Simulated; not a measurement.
# Rb2O2Cd, r2SCAN: a self-consistent calculation at fixed positions

Program: an electronic-structure code (development build), plane waves with its own PAW datasets. The cell is a known structure type with other elements put in, at an estimated volume. It was generated, and needn't be a real material.

## Input

Lengths are in Å, energies in eV and positions fractional. Keys for the starting density, mixing and convergence are left out.

```yaml
crystal:
  lattice:
    - [0.0, 4.3573, 0.0]
    - [4.3573, 0.0, 0.0]
    - [2.17865, 2.17865, -6.874829]
  atoms:
    - { symbol: Rb, position: [0.3451, 0.3451, 0.3098] }
    - { symbol: Rb, position: [0.6549, 0.6549, 0.6902] }
    - { symbol: O, position: [0.1273, 0.1273, 0.7454] }
    - { symbol: O, position: [0.8727, 0.8727, 0.2546] }
    - { symbol: Cd, position: [0.0, 0.0, 0.0] }
kpoints:
  mp_grid: { grid: [4, 4, 3], shift: [0.5, 0.5, 0.5] }
magnetization:
  spin_polarized: false
scf:
  occupations: { method: fermi_dirac }
  lower_state_search: "off"
hamiltonian:
  pseudopotentials: { kind: paw }
  xc: r2scan
basis:
  ecutwfc: 500
```

## Result

- Free energy: -15960.8034 eV per cell, -3192.1607 eV per atom (its zero depends on the PAW datasets)
- Energy extrapolated to zero smearing: -15960.8034 eV per cell
- Valence electrons: 50
- k-points at the start of the run: 16
- Spin: not polarised

Electrons near each atom are the smooth valence density's integral over a sphere (radii in Å: Rb 1.40, O 0.95, Cd 1.40). The spheres may overlap, only waves up to 11 Å⁻¹ are summed, and the values aren't ionic charges.

| Atom | Electrons |
|---|---|
| Rb 1 | 7.46 |
| Rb 2 | 7.46 |
| O 3 | 5.74 |
| O 4 | 5.74 |
| Cd 5 | 19.99 |

Long-wave Fourier components of the smooth valence density, as the integral over the cell of the density times exp(-iG·r), in electrons:

| h k l | d, Å | Re | Im |
|---|---|---|---|
| 0 0 1 | 6.875 | 12.3 | 0.00 |
| 0 1 0 | 4.154 | 17.0 | 0.00 |
| 0 1 1 | 4.154 | 17.0 | 0.00 |
| 1 0 0 | 4.154 | 17.0 | 0.00 |
| 1 0 1 | 4.154 | 17.0 | 0.00 |
| 0 0 2 | 3.437 | -2.82 | 0.00 |
| 0 1 2 | 3.158 | 15.5 | 0.00 |
| 0 1 -1 | 3.158 | 15.5 | 0.00 |
| 1 0 2 | 3.158 | 15.5 | 0.00 |
| 1 0 -1 | 3.158 | 15.5 | 0.00 |
| 1 1 1 | 3.081 | 31.6 | 0.00 |
| 1 -1 0 | 3.081 | 31.6 | 0.00 |
| 1 1 0 | 2.812 | 9.68 | 0.00 |
| 1 1 2 | 2.812 | 9.68 | 0.00 |

This state isn't known to be the ground state.
